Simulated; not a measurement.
# Fe4Sb4S4, PBE: a self-consistent calculation at fixed positions

Program: an electronic-structure code (development build), plane waves with its own PAW datasets. The cell is strained, with displaced atoms. It was generated, and needn't be a real material.

## Input

Lengths are in Å, energies in eV and positions fractional. Keys for the starting density, mixing and convergence are left out.

```yaml
crystal:
  lattice:
    - [5.958992, 0.001989, -0.06454]
    - [0.001959, 6.110234, 0.033588]
    - [2.185022, 0.032335, 5.472341]
  atoms:
    - { symbol: Fe, position: [0.736942, 0.0357, 0.309915] }
    - { symbol: Fe, position: [0.315397, 0.514447, 0.183395] }
    - { symbol: Fe, position: [0.323531, 0.966982, 0.716109] }
    - { symbol: Fe, position: [0.714745, 0.502086, 0.809011] }
    - { symbol: Sb, position: [0.174313, 0.137611, 0.107446] }
    - { symbol: Sb, position: [0.889971, 0.621803, 0.336056] }
    - { symbol: Sb, position: [0.829255, 0.877515, 0.9296] }
    - { symbol: Sb, position: [0.161014, 0.440403, 0.603505] }
    - { symbol: S, position: [0.653513, 0.129556, 0.650114] }
    - { symbol: S, position: [0.36826, 0.665439, 0.80087] }
    - { symbol: S, position: [0.354681, 0.851641, 0.320267] }
    - { symbol: S, position: [0.647698, 0.348715, 0.138769] }
kpoints:
  mp_grid: { grid: [3, 3, 4], shift: [0.5, 0.0, 0.5] }
magnetization:
  spin_polarized: false
scf:
  occupations: { method: fermi_dirac }
  lower_state_search: "off"
hamiltonian:
  pseudopotentials: { kind: paw }
  xc: pbe
basis:
  ecutwfc: 420
```

## Result

- Free energy: -47468.8215 eV per cell, -3955.7351 eV per atom (its zero depends on the PAW datasets)
- Energy extrapolated to zero smearing: -47468.7581 eV per cell
- Valence electrons: 148
- k-points at the start of the run: 18
- Spin: not polarised

Electrons near each atom are the smooth valence density's integral over a sphere (radii in Å: Fe 1.40, Sb 1.40, S 1.32). The spheres may overlap, only waves up to 11 Å⁻¹ are summed, and the values aren't ionic charges.

| Atom | Electrons |
|---|---|
| Fe 1 | 16.58 |
| Fe 2 | 16.58 |
| Fe 3 | 16.62 |
| Fe 4 | 16.30 |
| Sb 5 | 13.27 |
| Sb 6 | 13.22 |
| Sb 7 | 13.25 |
| Sb 8 | 13.32 |
| S 9 | 5.75 |
| S 10 | 5.85 |
| S 11 | 5.44 |
| S 12 | 5.69 |

Long-wave Fourier components of the smooth valence density, as its integral over the cell times exp(-iG·r), in electrons:

| h k l | d, Å | Re | Im |
|---|---|---|---|
| 0 1 0 | 6.110 | -3.32 | 5.23 |
| 1 0 0 | 5.558 | 0.00 | 0.03 |
| 0 0 1 | 5.495 | 7.11 | -4.20 |
| 1 0 1 | 4.888 | -0.03 | -5.07 |
| 1 -1 0 | 4.119 | 3.09 | 3.29 |
| 0 1 1 | 4.109 | -1.87 | -0.03 |
| 1 1 0 | 4.104 | -9.80 | 6.02 |
| 0 1 -1 | 4.063 | 7.12 | 0.24 |
| 1 1 1 | 3.830 | 40.1 | -9.35 |
| 1 -1 1 | 3.804 | 47.6 | -12.5 |
| 1 0 -1 | 3.350 | -3.36 | 9.04 |
| 0 2 0 | 3.055 | 46.9 | -5.37 |
| 1 -1 -1 | 2.949 | 3.07 | 1.92 |
| 2 0 1 | 2.944 | -1.20 | 1.80 |

This state isn't known to be the ground state.
